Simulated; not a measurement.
# H4S2, BLYP: a self-consistent calculation at fixed positions

Program: an electronic-structure code (development build), plane waves with its own PAW datasets. The cell is strained, with displaced atoms. It was generated, and needn't be a real material.

## Input

Lengths are in Å, energies in eV and positions fractional. Keys for the starting density, mixing and convergence are left out.

```yaml
crystal:
  lattice:
    - [-2.826312, 5.629041, 2.804069]
    - [2.787395, -0.030201, 2.825553]
    - [2.812079, 2.834846, -0.054884]
  atoms:
    - { symbol: H, position: [0.122373, 0.376493, 0.23631] }
    - { symbol: H, position: [0.629918, 0.875306, 0.238326] }
    - { symbol: H, position: [0.382796, 0.098865, 0.767984] }
    - { symbol: H, position: [0.86687, 0.617595, 0.751795] }
    - { symbol: S, position: [0.001927, 0.996888, 0.005727] }
    - { symbol: S, position: [0.501865, 0.503901, 0.996224] }
kpoints:
  mp_grid: { grid: [3, 5, 5], shift: [0.0, 0.0, 0.0] }
magnetization:
  spin_polarized: false
scf:
  occupations: { method: fermi_dirac }
  lower_state_search: "off"
hamiltonian:
  pseudopotentials: { kind: paw }
  xc: blyp
basis:
  ecutwfc: 420
```

## Result

- Free energy: -1868.2997 eV per cell, -311.3833 eV per atom (its zero depends on the PAW datasets)
- Energy extrapolated to zero smearing: -1868.2535 eV per cell
- Valence electrons: 16
- k-points at the start of the run: 38
- Spin: not polarised

Electrons near each atom are the smooth valence density's integral over a sphere (radii in Å: H 0.66, S 1.32). The spheres may overlap, only waves up to 11 Å⁻¹ are summed, and the values aren't ionic charges.

| Atom | Electrons |
|---|---|
| H 1 | 0.41 |
| H 2 | 0.41 |
| H 3 | 0.41 |
| H 4 | 0.41 |
| S 5 | 4.82 |
| S 6 | 4.82 |

Long-wave Fourier components of the smooth valence density, as the integral over the cell of the density times exp(-iG·r), in electrons:

| h k l | d, Å | Re | Im |
|---|---|---|---|
| 1 0 0 | 6.514 | -0.03 | 0.09 |
| 1 0 1 | 3.442 | -0.07 | -0.31 |
| 0 1 0 | 3.434 | 0.04 | 0.21 |
| 0 1 1 | 3.375 | -0.01 | -0.04 |
| 0 0 1 | 3.311 | 6.01 | -0.04 |
| 1 -1 0 | 3.273 | 5.64 | -0.03 |
| 2 0 0 | 3.257 | 5.70 | -0.14 |
| 1 1 1 | 3.227 | 5.61 | -0.13 |
| 1 1 0 | 2.847 | 2.52 | -0.19 |
| 2 0 1 | 2.832 | 2.49 | -0.15 |
| 1 -1 -1 | 2.809 | 2.43 | 0.13 |
| 1 0 -1 | 2.625 | -0.01 | 0.14 |
| 2 -1 0 | 2.590 | 0.07 | 0.06 |
| 2 1 1 | 2.570 | 0.02 | 0.08 |

This state isn't known to be the ground state.
